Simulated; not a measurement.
# In5RhY, a composed functional: a self-consistent calculation at fixed positions

Program: an electronic-structure code (development build), plane waves with its own PAW datasets. The cell is a known structure type with other elements put in, at an estimated volume. It was generated, and needn't be a real material.

## Input

Lengths are in Å, energies in eV and positions fractional. Keys for the starting density, mixing and convergence are left out.

```yaml
crystal:
  lattice:
    - [4.611713, 0.0, 0.0]
    - [0.0, 4.611713, 0.0]
    - [0.0, 0.0, 7.516473]
  atoms:
    - { symbol: In, position: [0.0, 0.5, 0.3051] }
    - { symbol: In, position: [0.5, 0.0, 0.3051] }
    - { symbol: In, position: [0.0, 0.5, 0.6949] }
    - { symbol: In, position: [0.5, 0.0, 0.6949] }
    - { symbol: Rh, position: [0.0, 0.0, 0.5] }
    - { symbol: In, position: [0.5, 0.5, 0.0] }
    - { symbol: "Y", position: [0.0, 0.0, 0.0] }
kpoints:
  mp_grid: { grid: [4, 4, 3], shift: [0.0, 0.0, 0.5] }
magnetization:
  spin_polarized: false
scf:
  occupations: { method: fermi_dirac }
  lower_state_search: "off"
hamiltonian:
  pseudopotentials: { kind: paw }
  xc: { exchange: { slater: 0.28, pbe: 0.72 }, correlation: pbesol }
basis:
  ecutwfc: 420
```

## Result

- Free energy: -37941.2765 eV per cell, -5420.1824 eV per atom (its zero depends on the PAW datasets)
- Energy extrapolated to zero smearing: -37941.2306 eV per cell
- Valence electrons: 93
- k-points at the start of the run: 12
- Spin: not polarised

Electrons near each atom are the smooth valence density's integral over a sphere (radii in Å: In 1.40, Rh 1.40, Y 1.40). The spheres may overlap, only waves up to 11 Å⁻¹ are summed, and the values aren't ionic charges.

| Atom | Electrons |
|---|---|
| In 1 | 11.55 |
| In 2 | 11.55 |
| In 3 | 11.55 |
| In 4 | 11.55 |
| Rh 5 | 16.37 |
| In 6 | 11.50 |
| Y 7 | 8.91 |

Long-wave Fourier components of the smooth valence density, as its integral over the cell times exp(-iG·r), in electrons:

| h k l | d, Å | Re | Im |
|---|---|---|---|
| 0 0 1 | 7.516 | -10.4 | 0.00 |
| 0 1 0 | 4.612 | 11.6 | 0.00 |
| 1 0 0 | 4.612 | 11.6 | 0.00 |
| 0 1 1 | 3.931 | -15.4 | 0.00 |
| 0 1 -1 | 3.931 | -15.4 | 0.00 |
| 1 0 1 | 3.931 | -15.4 | 0.00 |
| 1 0 -1 | 3.931 | -15.4 | 0.00 |
| 0 0 2 | 3.758 | 0.58 | 0.00 |
| 1 1 0 | 3.261 | -7.17 | 0.00 |
| 1 -1 0 | 3.261 | -7.17 | 0.00 |
| 1 1 1 | 2.992 | 12.2 | 0.00 |
| 1 1 -1 | 2.992 | 12.2 | 0.00 |
| 1 -1 1 | 2.992 | 12.2 | 0.00 |
| 1 -1 -1 | 2.992 | 12.2 | 0.00 |

This state isn't known to be the ground state.
